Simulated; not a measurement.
# KO2Pr, r2SCAN: a self-consistent calculation at fixed positions

Program: an electronic-structure code (development build), plane waves with its own PAW datasets. The cell matches entry 1527249 of the Crystallography Open Database, at 1.036 times its volume per atom.

## Input

Lengths are in Å, energies in eV and positions fractional. Keys for the starting density, mixing and convergence are left out.

```yaml
crystal:
  lattice:
    - [1.84184648, 1.0633931, 6.29129217]
    - [-1.84184648, 1.0633931, 6.29129217]
    - [0.0, -2.12677608, 6.29129217]
  atoms:
    - { symbol: K, position: [0.0, 0.0, 0.0] }
    - { symbol: O, position: [0.23, 0.23, 0.23] }
    - { symbol: O, position: [0.77, 0.77, 0.77] }
    - { symbol: Pr, position: [0.5, 0.5, 0.5] }
kpoints:
  mp_grid: { grid: [6, 6, 6], shift: [0.5, 0.5, 0.5] }
magnetization:
  spin_polarized: false
scf:
  occupations: { method: fermi_dirac }
  lower_state_search: standard
hamiltonian:
  pseudopotentials: { kind: paw }
  xc: r2scan
basis:
  ecutwfc: 500
```

## Result

- Free energy: -9633.1841 eV per cell, -2408.2960 eV per atom (its zero depends on the PAW datasets)
- Energy extrapolated to zero smearing: -9633.0640 eV per cell
- Valence electrons: 34
- k-points at the start of the run: 28
- Spin: not polarised

Electrons near each atom are the smooth valence density's integral over a sphere (radii in Å: K 1.40, O 0.95, Pr 1.40). The spheres may overlap, only waves up to 11 Å⁻¹ are summed, and the values aren't ionic charges.

| Atom | Electrons |
|---|---|
| K 1 | 7.87 |
| O 2 | 5.64 |
| O 3 | 5.64 |
| Pr 4 | 10.44 |

Long-wave Fourier components of the smooth valence density, as its integral over the cell times exp(-iG·r), in electrons:

| h k l | d, Å | Re | Im |
|---|---|---|---|
| 1 1 1 | 6.291 | -7.05 | 0.00 |
| 2 2 2 | 3.146 | 4.35 | 0.00 |
| 1 0 0 | 3.146 | 0.50 | 0.00 |
| 0 1 0 | 3.146 | 0.50 | 0.00 |
| 0 0 1 | 3.146 | 0.50 | 0.00 |
| 1 0 1 | 3.022 | 1.82 | 0.00 |
| 0 1 1 | 3.022 | 1.82 | 0.00 |
| 1 1 0 | 3.022 | 1.82 | 0.00 |
| 2 1 1 | 2.643 | 16.5 | 0.00 |
| 1 2 1 | 2.643 | 16.5 | 0.00 |
| 1 1 2 | 2.643 | 16.5 | 0.00 |
| 2 1 2 | 2.437 | 4.51 | 0.00 |
| 2 2 1 | 2.437 | 4.51 | 0.00 |
| 1 2 2 | 2.437 | 4.51 | 0.00 |

This state isn't known to be the ground state.
